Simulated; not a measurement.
# O4Os2, r2SCAN: a self-consistent calculation at fixed positions

Program: an electronic-structure code (development build), plane waves with its own PAW datasets. The cell is strained, with displaced atoms. It was generated, and needn't be a real material.

## Input

Lengths are in Å, energies in eV and positions fractional. Keys for the starting density, mixing and convergence are left out.

```yaml
crystal:
  lattice:
    - [4.453048, -0.029794, -0.000654]
    - [-0.029794, 4.499766, -0.001815]
    - [-0.000462, -0.001284, 3.157805]
  atoms:
    - { symbol: O, position: [0.318098, 0.336017, 0.970621] }
    - { symbol: O, position: [0.192636, 0.798313, 0.504046] }
    - { symbol: O, position: [0.706032, 0.673546, 0.961699] }
    - { symbol: O, position: [0.800847, 0.223524, 0.497389] }
    - { symbol: Os, position: [0.981892, 0.985032, 0.975378] }
    - { symbol: Os, position: [0.481204, 0.546902, 0.486749] }
kpoints:
  mp_grid: { grid: [4, 4, 6], shift: [0.5, 0.0, 0.5] }
magnetization:
  spin_polarized: false
scf:
  occupations: { method: gaussian, width: 0.0229 }
  lower_state_search: "off"
hamiltonian:
  pseudopotentials: { kind: paw }
  xc: r2scan
basis:
  ecutwfc: 500
```

## Result

- Free energy: -25063.7827 eV per cell, -4177.2971 eV per atom (its zero depends on the PAW datasets)
- Energy extrapolated to zero smearing: -25063.7824 eV per cell
- Valence electrons: 56
- k-points at the start of the run: 48
- Spin: not polarised

Electrons near each atom are the smooth valence density's integral over a sphere (radii in Å: O 0.95, Os 1.40). The spheres may overlap, only waves up to 11 Å⁻¹ are summed, and the values aren't ionic charges.

| Atom | Electrons |
|---|---|
| O 1 | 5.79 |
| O 2 | 5.98 |
| O 3 | 5.94 |
| O 4 | 5.73 |
| Os 5 | 15.32 |
| Os 6 | 16.05 |

Long-wave Fourier components of the smooth valence density, as the integral over the cell of the density times exp(-iG·r), in electrons:

| h k l | d, Å | Re | Im |
|---|---|---|---|
| 0 1 0 | 4.500 | -2.17 | 4.47 |
| 1 0 0 | 4.453 | -0.07 | 0.33 |
| 1 -1 0 | 3.186 | 19.5 | 2.96 |
| 0 0 1 | 3.158 | -0.25 | 2.66 |
| 1 1 0 | 3.144 | 21.4 | 0.56 |
| 0 1 -1 | 2.586 | 9.45 | -2.27 |
| 0 1 1 | 2.584 | 8.81 | -0.29 |
| 1 0 -1 | 2.576 | 9.96 | 0.58 |
| 1 0 1 | 2.575 | 9.36 | 3.06 |
| 0 2 0 | 2.250 | 1.69 | -1.21 |
| 1 -1 1 | 2.243 | 13.2 | -0.36 |
| 1 -1 -1 | 2.243 | 12.5 | -4.18 |
| 1 1 -1 | 2.229 | -10.9 | 3.70 |
| 1 1 1 | 2.227 | -11.4 | 2.75 |

This state isn't known to be the ground state.
